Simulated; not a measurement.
# Fe2Co3Sn2, a composed functional: a self-consistent calculation at fixed positions

Program: an electronic-structure code (development build), plane waves with its own PAW datasets. The cell is a crystal's, with a point defect. It was generated, and needn't be a real material.

## Input

Lengths are in Å, energies in eV and positions fractional. Keys for the starting density, mixing and convergence are left out.

```yaml
crystal:
  lattice:
    - [-2.892468, 0.029346, 2.897488]
    - [2.89639, -0.00237, 2.90141]
    - [-0.031716, 5.801236, 0.026975]
  atoms:
    - { symbol: Fe, position: [0.991379, 0.016183, 0.50822] }
    - { symbol: Fe, position: [0.489529, 0.508865, 0.998914] }
    - { symbol: Co, position: [0.00136, 0.506758, 0.257996] }
    - { symbol: Co, position: [0.501463, 0.994121, 0.747638] }
    - { symbol: Co, position: [0.491832, 0.988679, 0.25308] }
    - { symbol: Sn, position: [0.000564, 0.971242, 0.992307] }
    - { symbol: Sn, position: [0.49096, 0.50048, 0.506127] }
kpoints:
  mp_grid: { grid: [5, 5, 3], shift: [0.5, 0.0, 0.5] }
magnetization:
  spin_polarized: false
scf:
  occupations: { method: fermi_dirac }
  lower_state_search: "off"
hamiltonian:
  pseudopotentials: { kind: paw }
  xc: { exchange: { slater: 0.68, rpw86: 0.32 }, correlation: vwn5 }
basis:
  ecutwfc: 420
```

## Result

- Free energy: -36134.4272 eV per cell, -5162.0610 eV per atom (its zero depends on the PAW datasets)
- Energy extrapolated to zero smearing: -36134.1085 eV per cell
- Valence electrons: 111
- k-points at the start of the run: 38
- Spin: not polarised

Electrons near each atom are the smooth valence density's integral over a sphere (radii in Å: Fe 1.40, Co 1.39, Sn 1.40). The spheres may overlap, only waves up to 11 Å⁻¹ are summed, and the values aren't ionic charges.

| Atom | Electrons |
|---|---|
| Fe 1 | 15.77 |
| Fe 2 | 15.74 |
| Co 3 | 16.99 |
| Co 4 | 17.08 |
| Co 5 | 16.98 |
| Sn 6 | 12.63 |
| Sn 7 | 12.65 |

Long-wave Fourier components of the smooth valence density, as its integral over the cell times exp(-iG·r), in electrons:

| h k l | d, Å | Re | Im |
|---|---|---|---|
| 0 0 1 | 5.801 | -1.30 | -13.7 |
| 0 1 0 | 4.100 | 14.1 | 3.43 |
| 1 0 0 | 4.094 | -14.3 | -1.50 |
| 1 0 1 | 3.368 | -7.59 | -13.7 |
| 0 1 -1 | 3.350 | -7.34 | -10.5 |
| 0 1 1 | 3.346 | -5.32 | 17.4 |
| 1 0 -1 | 3.322 | -5.75 | 11.7 |
| 0 0 2 | 2.900 | 0.97 | 0.51 |
| 1 1 0 | 2.899 | 1.00 | 0.16 |
| 1 -1 0 | 2.894 | 0.68 | 2.55 |
| 1 1 1 | 2.603 | 0.36 | 14.2 |
| 1 -1 1 | 2.601 | 0.18 | 10.8 |
| 1 1 -1 | 2.584 | 1.44 | -11.2 |
| 1 -1 -1 | 2.579 | 1.68 | -14.8 |

This state isn't known to be the ground state.
